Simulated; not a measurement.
# Se4VMo2, PBE: a self-consistent calculation at fixed positions

Program: an electronic-structure code (development build), plane waves with its own PAW datasets. The cell is a known structure type with other elements put in, then strained and with its atoms displaced. It was generated, and needn't be a real material.

## Input

Lengths are in Å, energies in eV and positions fractional. Keys for the starting density, mixing and convergence are left out.

```yaml
crystal:
  lattice:
    - [0.031181, 3.443674, 0.012122]
    - [6.344272, 0.057323, 0.061861]
    - [-2.90123, 1.6742, -6.145416]
  atoms:
    - { symbol: Se, position: [0.39878, 0.941821, 0.247275] }
    - { symbol: Se, position: [0.621612, 0.033761, 0.750152] }
    - { symbol: V, position: [0.0119, 0.988391, 0.989259] }
    - { symbol: Se, position: [0.904566, 0.458594, 0.225995] }
    - { symbol: Se, position: [0.11094, 0.547476, 0.783726] }
    - { symbol: Mo, position: [0.249341, 0.672193, 0.483573] }
    - { symbol: Mo, position: [0.713041, 0.305214, 0.521683] }
kpoints:
  mp_grid: { grid: [5, 3, 3], shift: [0.5, 0.5, 0.0] }
magnetization:
  spin_polarized: false
scf:
  occupations: { method: fermi_dirac }
  lower_state_search: "off"
hamiltonian:
  pseudopotentials: { kind: paw }
  xc: pbe
basis:
  ecutwfc: 420
```

## Result

- Free energy: -34703.5171 eV per cell, -4957.6453 eV per atom (its zero depends on the PAW datasets)
- Energy extrapolated to zero smearing: -34703.4035 eV per cell
- Valence electrons: 105
- k-points at the start of the run: 23
- Spin: not polarised

Electrons near each atom are the smooth valence density's integral over a sphere (radii in Å: Se 1.40, V 1.40, Mo 1.40). The spheres may overlap, only waves up to 11 Å⁻¹ are summed, and the values aren't ionic charges.

| Atom | Electrons |
|---|---|
| Se 1 | 15.09 |
| Se 2 | 15.18 |
| V 3 | 12.27 |
| Se 4 | 15.32 |
| Se 5 | 15.32 |
| Mo 6 | 12.77 |
| Mo 7 | 12.65 |

Long-wave Fourier components of the smooth valence density, as its integral over the cell times exp(-iG·r), in electrons:

| h k l | d, Å | Re | Im |
|---|---|---|---|
| 0 0 1 | 6.123 | -6.78 | 1.01 |
| 0 1 0 | 5.706 | 1.61 | 2.74 |
| 0 1 -1 | 5.558 | 13.0 | 0.15 |
| 0 1 1 | 3.483 | 14.7 | 2.91 |
| 0 1 -2 | 3.383 | 6.62 | -1.27 |
| 1 0 0 | 3.321 | 7.69 | -0.68 |
| 1 0 1 | 3.309 | 10.8 | -0.55 |
| 0 2 -1 | 3.170 | 0.33 | 0.94 |
| 0 0 2 | 3.061 | -19.0 | 1.58 |
| 1 1 0 | 3.049 | -2.10 | 3.57 |
| 1 -1 1 | 3.003 | 2.27 | 1.62 |
| 0 2 0 | 2.853 | 33.6 | 1.82 |
| 0 2 -2 | 2.779 | -41.2 | -4.82 |
| 1 1 1 | 2.740 | -40.0 | -0.23 |

This state isn't known to be the ground state.
